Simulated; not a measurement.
# CrCuO2, LC-ωPBE: a self-consistent calculation at fixed positions

Program: an electronic-structure code (development build), plane waves with its own PAW datasets. The cell is a known structure type with other elements put in, at an estimated volume. It was generated, and needn't be a real material.

## Input

Lengths are in Å, energies in eV and positions fractional. Keys for the starting density, mixing and convergence are left out.

```yaml
crystal:
  lattice:
    - [0.694827, -2.818203, 0.0]
    - [0.694827, -1.323444, -2.488127]
    - [5.367884, 2.818203, 0.0]
  atoms:
    - { symbol: Cr, position: [0.0, 0.0, 0.0], spin: 3.0 }
    - { symbol: Cu, position: [0.0, 0.5, 0.5], spin: -1.0 }
    - { symbol: O, position: [0.222, 0.889, 0.333] }
    - { symbol: O, position: [0.778, 0.111, 0.667] }
kpoints:
  mp_grid: { grid: [7, 7, 3], shift: [0, 0, 0] }
magnetization:
  spin_polarized: true
scf:
  occupations: { method: fermi_dirac, width: 0.1128 }
hamiltonian:
  pseudopotentials: { kind: paw }
  xc: lc_wpbe
basis:
  ecutwfc: 420
```

## Result

- Free energy: -11136.5689 eV per cell, -2784.1422 eV per atom (its zero depends on the PAW datasets)
- Energy extrapolated to zero smearing: -11136.5680 eV per cell
- Valence electrons: 45
- k-points at the start of the run: 44
- Spin: collinear
- Total spin moment of the cell: about 2.2 μB

Electrons near each atom are the smooth valence density's integral over a sphere (radii in Å: Cr 1.40, Cu 1.40, O 0.95). The spheres may overlap, only waves up to 11 Å⁻¹ are summed, and the values aren't ionic charges. The spin moments are the program's own, from other spheres that don't overlap.

| Atom | Electrons | Spin moment, μB |
|---|---|---|
| Cr 1 | 13.47 | 2.88 |
| Cu 2 | 19.64 | -1.07 |
| O 3 | 5.76 | -0.36 |
| O 4 | 5.76 | -0.36 |

Long-wave Fourier components of the smooth valence density, as its integral over the cell times exp(-iG·r), in electrons:

| h k l | d, Å | Re | Im |
|---|---|---|---|
| 0 0 1 | 5.827 | -10.6 | 0.00 |
| 0 0 2 | 2.913 | 18.9 | 0.00 |
| 0 1 0 | 2.488 | 1.08 | 0.00 |
| 1 0 -1 | 2.488 | 1.08 | 0.00 |
| 1 1 0 | 2.488 | 1.08 | 0.00 |
| 0 1 1 | 2.416 | 22.1 | 0.00 |
| 1 0 0 | 2.416 | 22.1 | 0.00 |
| 1 1 -1 | 2.416 | 22.1 | 0.00 |
| 0 1 -1 | 2.179 | 13.0 | 0.00 |
| 1 0 -2 | 2.179 | 13.0 | 0.00 |
| 1 1 1 | 2.179 | 13.0 | 0.00 |
| 0 1 2 | 2.041 | -10.5 | 0.00 |
| 1 0 1 | 2.041 | -10.5 | 0.00 |
| 1 1 -2 | 2.041 | -10.5 | 0.00 |

This state isn't known to be the ground state. A hybrid can settle in a wrong state on a partly filled d or f shell, so these values are doubtful.
